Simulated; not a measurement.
# F6La2Rh, a composed functional: a self-consistent calculation at fixed positions

Program: an electronic-structure code (development build), plane waves with its own PAW datasets. The cell is a known structure type with other elements put in, at an estimated volume. It was generated, and needn't be a real material.

## Input

Lengths are in Å, energies in eV and positions fractional. Keys for the starting density, mixing and convergence are left out.

```yaml
crystal:
  lattice:
    - [5.70884722, 0.0, 0.0]
    - [-2.85442311, 4.94400843, 0.0]
    - [0.0, 0.0, 4.58636781]
  atoms:
    - { symbol: F, position: [0.1626, 0.8374, 0.226] }
    - { symbol: F, position: [0.1626, 0.3252, 0.226] }
    - { symbol: F, position: [0.6748, 0.8374, 0.226] }
    - { symbol: F, position: [0.8374, 0.1626, 0.774] }
    - { symbol: F, position: [0.3252, 0.1626, 0.774] }
    - { symbol: F, position: [0.8374, 0.6748, 0.774] }
    - { symbol: La, position: [0.3333, 0.6667, 0.7088] }
    - { symbol: La, position: [0.6667, 0.3333, 0.2912] }
    - { symbol: Rh, position: [0.0, 0.0, 0.0] }
kpoints:
  mp_grid: { grid: [4, 4, 4], shift: [0.0, 0.0, 0.0] }
magnetization:
  spin_polarized: false
scf:
  occupations: { method: gaussian, width: 0.0283 }
  lower_state_search: "off"
hamiltonian:
  pseudopotentials: { kind: paw }
  xc:
    exchange: { pbe: { weight: 1.0, kappa: 0.521, mu: 0.1475 } }
    correlation: lyp
basis:
  ecutwfc: 420
```

## Result

- Free energy: -23486.4343 eV per cell, -2609.6038 eV per atom (its zero depends on the PAW datasets)
- Energy extrapolated to zero smearing: -23486.4319 eV per cell
- Valence electrons: 81
- k-points at the start of the run: 24
- Spin: not polarised

Electrons near each atom are the smooth valence density's integral over a sphere (radii in Å: F 0.96, La 1.40, Rh 1.40). The spheres may overlap, only waves up to 11 Å⁻¹ are summed, and the values aren't ionic charges.

| Atom | Electrons |
|---|---|
| F 1 | 6.74 |
| F 2 | 6.74 |
| F 3 | 6.74 |
| F 4 | 6.74 |
| F 5 | 6.74 |
| F 6 | 6.74 |
| La 7 | 8.16 |
| La 8 | 8.16 |
| Rh 9 | 17.48 |

Long-wave Fourier components of the smooth valence density, as its integral over the cell times exp(-iG·r), in electrons:

| h k l | d, Å | Re | Im |
|---|---|---|---|
| 0 1 0 | 4.944 | 14.4 | 0.00 |
| 1 0 0 | 4.944 | 14.4 | 0.00 |
| 1 -1 0 | 4.944 | 14.4 | 0.00 |
| 0 0 1 | 4.586 | 15.7 | 0.00 |
| 0 1 1 | 3.362 | 15.1 | 0.00 |
| 0 1 -1 | 3.362 | 12.6 | 0.00 |
| 1 0 1 | 3.362 | 12.6 | 0.00 |
| 1 0 -1 | 3.362 | 15.1 | 0.00 |
| 1 -1 1 | 3.362 | 15.1 | 0.00 |
| 1 -1 -1 | 3.362 | 12.6 | 0.00 |
| 1 1 0 | 2.854 | 7.15 | 0.00 |
| 1 -2 0 | 2.854 | 7.15 | 0.00 |
| 2 -1 0 | 2.854 | 7.15 | 0.00 |
| 0 2 0 | 2.472 | -8.19 | 0.00 |

This state isn't known to be the ground state.
